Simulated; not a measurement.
# O3Sn2Be2, r2SCAN: a self-consistent calculation at fixed positions

Program: an electronic-structure code (development build), plane waves with its own PAW datasets. The cell is a known structure type with other elements put in, at an estimated volume. It was generated, and needn't be a real material.

## Input

Lengths are in Å, energies in eV and positions fractional. Keys for the starting density, mixing and convergence are left out.

```yaml
crystal:
  lattice:
    - [2.525408, 1.458046, 4.019502]
    - [-2.525408, 1.458046, 4.019502]
    - [0.0, -2.916091, 4.019502]
  atoms:
    - { symbol: O, position: [0.0, 0.0, 0.5] }
    - { symbol: O, position: [0.5, 0.0, 0.0] }
    - { symbol: O, position: [0.0, 0.5, 0.0] }
    - { symbol: Sn, position: [0.24013, 0.24013, 0.24013] }
    - { symbol: Sn, position: [0.75987, 0.75987, 0.75987] }
    - { symbol: Be, position: [0.0, 0.0, 0.0] }
    - { symbol: Be, position: [0.5, 0.5, 0.5] }
kpoints:
  mp_grid: { grid: [5, 5, 5], shift: [0.5, 0.5, 0.5] }
magnetization:
  spin_polarized: false
scf:
  occupations: { method: fermi_dirac }
  lower_state_search: "off"
hamiltonian:
  pseudopotentials: { kind: paw }
  xc: r2scan
total_charge: 2
basis:
  ecutwfc: 500
```

## Result

- Free energy: -13974.9260 eV per cell, -1996.4180 eV per atom (its zero depends on the PAW datasets)
- Energy extrapolated to zero smearing: -13974.9153 eV per cell
- Valence electrons: 48
- k-points at the start of the run: 19
- Spin: not polarised

Electrons near each atom are the smooth valence density's integral over a sphere (radii in Å: O 0.95, Sn 1.40, Be 1.31). The spheres may overlap, only waves up to 11 Å⁻¹ are summed, and the values aren't ionic charges.

| Atom | Electrons |
|---|---|
| O 1 | 6.11 |
| O 2 | 6.11 |
| O 3 | 6.11 |
| Sn 4 | 14.37 |
| Sn 5 | 14.37 |
| Be 6 | 0.75 |
| Be 7 | 0.89 |

Long-wave Fourier components of the smooth valence density, as its integral over the cell times exp(-iG·r), in electrons:

| h k l | d, Å | Re | Im |
|---|---|---|---|
| 0 0 1 | 4.112 | 6.20 | 0.00 |
| 0 1 0 | 4.112 | 6.20 | 0.00 |
| 1 0 0 | 4.112 | 6.20 | 0.00 |
| 1 1 1 | 4.019 | -19.0 | 0.00 |
| 0 1 1 | 3.541 | -22.2 | 0.00 |
| 1 1 0 | 3.541 | -22.2 | 0.00 |
| 1 0 1 | 3.541 | -22.2 | 0.00 |
| 0 1 -1 | 2.525 | 10.2 | 0.00 |
| 1 -1 0 | 2.525 | 10.2 | 0.00 |
| 1 0 -1 | 2.525 | 10.2 | 0.00 |
| 1 2 1 | 2.482 | 9.16 | 0.00 |
| 1 1 2 | 2.482 | 9.16 | 0.00 |
| 2 1 1 | 2.482 | 9.16 | 0.00 |
| 1 -1 1 | 2.152 | -9.65 | 0.00 |

This state isn't known to be the ground state.
